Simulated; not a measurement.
# Sm2Rh4, PBE: a self-consistent calculation at fixed positions

Program: an electronic-structure code (development build), plane waves with its own PAW datasets. The cell is strained, with displaced atoms. It was generated, and needn't be a real material.

## Input

Lengths are in Å, energies in eV and positions fractional. Keys for the starting density, mixing and convergence are left out.

```yaml
crystal:
  lattice:
    - [0.04608, 3.880222, 3.916713]
    - [3.811502, 0.005078, 3.957714]
    - [3.744628, 3.854349, 0.071953]
  atoms:
    - { symbol: Sm, position: [0.987261, 0.006016, 0.01457] }
    - { symbol: Sm, position: [0.282395, 0.255465, 0.261029] }
    - { symbol: Rh, position: [0.620171, 0.620869, 0.619963] }
    - { symbol: Rh, position: [0.108543, 0.612123, 0.645264] }
    - { symbol: Rh, position: [0.616232, 0.621698, 0.148194] }
    - { symbol: Rh, position: [0.623217, 0.12755, 0.633742] }
kpoints:
  mp_grid: { grid: [4, 4, 4], shift: [0.0, 0.5, 0.5] }
magnetization:
  spin_polarized: false
scf:
  occupations: { method: fermi_dirac }
  lower_state_search: "off"
hamiltonian:
  pseudopotentials: { kind: paw }
  xc: pbe
basis:
  ecutwfc: 420
```

## Result

- Free energy: -42095.5208 eV per cell, -7015.9201 eV per atom (its zero depends on the PAW datasets)
- Energy extrapolated to zero smearing: -42094.7734 eV per cell
- Valence electrons: 100
- k-points at the start of the run: 32
- Spin: not polarised

Electrons near each atom are the smooth valence density's integral over a sphere (radii in Å: Sm 1.40, Rh 1.40). The spheres may overlap, only waves up to 11 Å⁻¹ are summed, and the values aren't ionic charges.

| Atom | Electrons |
|---|---|
| Sm 1 | 13.76 |
| Sm 2 | 13.78 |
| Rh 3 | 16.27 |
| Rh 4 | 16.26 |
| Rh 5 | 16.29 |
| Rh 6 | 16.26 |

Long-wave Fourier components of the smooth valence density, as its integral over the cell times exp(-iG·r), in electrons:

| h k l | d, Å | Re | Im |
|---|---|---|---|
| 1 1 1 | 4.479 | -5.62 | -7.22 |
| 0 1 0 | 4.473 | -9.40 | 5.77 |
| 1 0 0 | 4.408 | -9.98 | 8.88 |
| 0 0 1 | 4.369 | -8.41 | 6.62 |
| 1 1 0 | 3.900 | -0.30 | 2.85 |
| 1 0 1 | 3.865 | 2.09 | 2.75 |
| 0 1 1 | 3.754 | 2.56 | -0.38 |
| 2 1 1 | 2.756 | 14.9 | -7.03 |
| 1 2 1 | 2.745 | 15.1 | -2.83 |
| 0 1 -1 | 2.734 | 15.5 | 0.65 |
| 1 -1 0 | 2.700 | 15.2 | -0.50 |
| 1 1 2 | 2.685 | 14.8 | -4.77 |
| 1 0 -1 | 2.665 | 15.4 | -3.23 |
| 2 2 1 | 2.365 | 16.7 | -15.4 |

This state isn't known to be the ground state.
